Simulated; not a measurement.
# Ti3Os3, RPBE +U: a self-consistent calculation at fixed positions

Program: an electronic-structure code (development build), plane waves with its own PAW datasets. The cell is a slab in vacuum. It was generated, and needn't be a real material.

## Input

Lengths are in Å, energies in eV and positions fractional. Keys for the starting density, mixing and convergence are left out.

```yaml
crystal:
  lattice:
    - [3.104334, 0.0, 0.0]
    - [0.00032, 3.109315, 0.0]
    - [0.0, 0.0, 24.80930874]
  atoms:
    - { symbol: Ti, position: [0.491502, 0.476521, 0.40521283], spin: 1.0 }
    - { symbol: Ti, position: [0.460585, 0.489161, 0.52638915], spin: -1.0 }
    - { symbol: Ti, position: [0.498844, 0.495268, 0.65738667], spin: 1.0 }
    - { symbol: Os, position: [0.996569, 0.023235, 0.34261334], spin: -2.0 }
    - { symbol: Os, position: [0.022916, 0.987034, 0.47055847], spin: 2.0 }
    - { symbol: Os, position: [0.002046, 0.99839, 0.59368205], spin: -2.0 }
kpoints:
  mp_grid: { grid: [6, 6, 1], shift: [0.0, 0.5, 0.0] }
magnetization:
  spin_polarized: true
scf:
  occupations: { method: fermi_dirac, width: 0.0181 }
hamiltonian:
  pseudopotentials: { kind: paw }
  xc: rpbe
  hubbard:
    projectors: all-electron-ortho-atomic
    sites: [{ species: Ti, l: d, u: 3.45, j: 0.42 }]
efield:
  axis: 3
  dipole_correction: true
basis:
  ecutwfc: 420
```

## Result

- Free energy: -41696.3950 eV per cell, -6949.3992 eV per atom (its zero depends on the PAW datasets)
- Energy extrapolated to zero smearing: -41696.3939 eV per cell
- Valence electrons: 84
- k-points at the start of the run: 18
- Spin: collinear
- Total spin moment of the cell: about 0.9 μB

Electrons near each atom are the smooth valence density's integral over a sphere (radii in Å: Ti 1.40, Os 1.40). The spheres may overlap, only waves up to 11 Å⁻¹ are summed, and the values aren't ionic charges. The spin moments are the program's own, from other spheres that don't overlap.

| Atom | Electrons | Spin moment, μB |
|---|---|---|
| Ti 1 | 11.15 | 0.04 |
| Ti 2 | 11.32 | 0.01 |
| Ti 3 | 10.79 | 0.94 |
| Os 4 | 14.62 | -0.07 |
| Os 5 | 15.07 | -0.04 |
| Os 6 | 14.90 | -0.21 |

Long-wave Fourier components of the smooth valence density, as its integral over the cell times exp(-iG·r), in electrons:

| h k l | d, Å | Re | Im |
|---|---|---|---|
| 0 0 1 | 24.809 | -65.6 | -2.14 |
| 0 0 2 | 12.405 | 24.9 | 1.84 |
| 0 0 3 | 8.270 | 8.37 | 0.58 |
| 0 0 4 | 6.202 | -15.7 | -2.29 |
| 0 0 5 | 4.962 | 2.92 | 0.93 |
| 0 0 6 | 4.135 | 10.6 | 2.80 |
| 0 0 7 | 3.544 | -11.5 | -5.87 |
| 0 1 0 | 3.109 | 5.93 | -2.40 |
| 1 0 0 | 3.104 | 5.99 | -3.66 |
| 0 0 8 | 3.101 | 2.47 | 6.08 |
| 0 1 1 | 3.085 | -5.99 | -5.87 |
| 0 1 -1 | 3.085 | -3.26 | 8.83 |
| 1 0 1 | 3.080 | -4.58 | -3.73 |
| 1 0 -1 | 3.080 | -4.85 | 10.8 |

This state isn't known to be the ground state.
